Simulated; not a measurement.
# FeO3Bi, r2SCAN: a self-consistent calculation at fixed positions

Program: an electronic-structure code (development build), plane waves with its own PAW datasets. The cell matches entry 1531017 of the Crystallography Open Database, at 0.984 times its volume per atom.

## Input

Lengths are in Å, energies in eV and positions fractional. Keys for the starting density, mixing and convergence are left out.

```yaml
crystal:
  lattice:
    - [3.93055487, 0.0, 0.0]
    - [0.02744029, 3.93045541, 0.0]
    - [0.02744029, 0.02725132, 3.9303659]
  atoms:
    - { symbol: Fe, position: [0.5, 0.5, 0.5] }
    - { symbol: O, position: [0.0, 0.5, 0.5] }
    - { symbol: O, position: [0.5, 0.0, 0.5] }
    - { symbol: O, position: [0.5, 0.5, 0.0] }
    - { symbol: Bi, position: [0.0, 0.0, 0.0] }
kpoints:
  mp_grid: { grid: [5, 5, 5], shift: [0.0, 0.0, 0.0] }
magnetization:
  spin_polarized: false
scf:
  occupations: { method: gaussian, width: 0.2541 }
  lower_state_search: "off"
hamiltonian:
  pseudopotentials: { kind: paw }
  xc: r2scan
basis:
  ecutwfc: 500
```

## Result

- Free energy: -18599.7377 eV per cell, -3719.9475 eV per atom (its zero depends on the PAW datasets)
- Energy extrapolated to zero smearing: -18599.6512 eV per cell
- Valence electrons: 49
- k-points at the start of the run: 19
- Spin: not polarised

Electrons near each atom are the smooth valence density's integral over a sphere (radii in Å: Fe 1.40, O 0.95, Bi 1.40). The spheres may overlap, only waves up to 11 Å⁻¹ are summed, and the values aren't ionic charges.

| Atom | Electrons |
|---|---|
| Fe 1 | 16.41 |
| O 2 | 5.64 |
| O 3 | 5.64 |
| O 4 | 5.64 |
| Bi 5 | 12.30 |

Long-wave Fourier components of the smooth valence density, as the integral over the cell of the density times exp(-iG·r), in electrons:

| h k l | d, Å | Re | Im |
|---|---|---|---|
| 0 0 1 | 3.930 | -8.14 | 0.00 |
| 1 0 0 | 3.930 | -8.14 | 0.00 |
| 0 1 0 | 3.930 | -8.14 | 0.00 |
| 1 0 1 | 2.789 | 13.7 | 0.00 |
| 0 1 1 | 2.789 | 13.7 | 0.00 |
| 1 1 0 | 2.789 | 13.7 | 0.00 |
| 0 1 -1 | 2.770 | 13.7 | 0.00 |
| 1 0 -1 | 2.770 | 13.7 | 0.00 |
| 1 -1 0 | 2.770 | 13.7 | 0.00 |
| 1 1 1 | 2.285 | 6.80 | 0.00 |
| 1 -1 -1 | 2.264 | 6.68 | 0.00 |
| 1 1 -1 | 2.264 | 6.68 | 0.00 |
| 1 -1 1 | 2.264 | 6.68 | 0.00 |
| 0 0 2 | 1.965 | 21.3 | 0.00 |

This state isn't known to be the ground state. Spin polarisation was switched off, and a magnetic state may lie much lower.
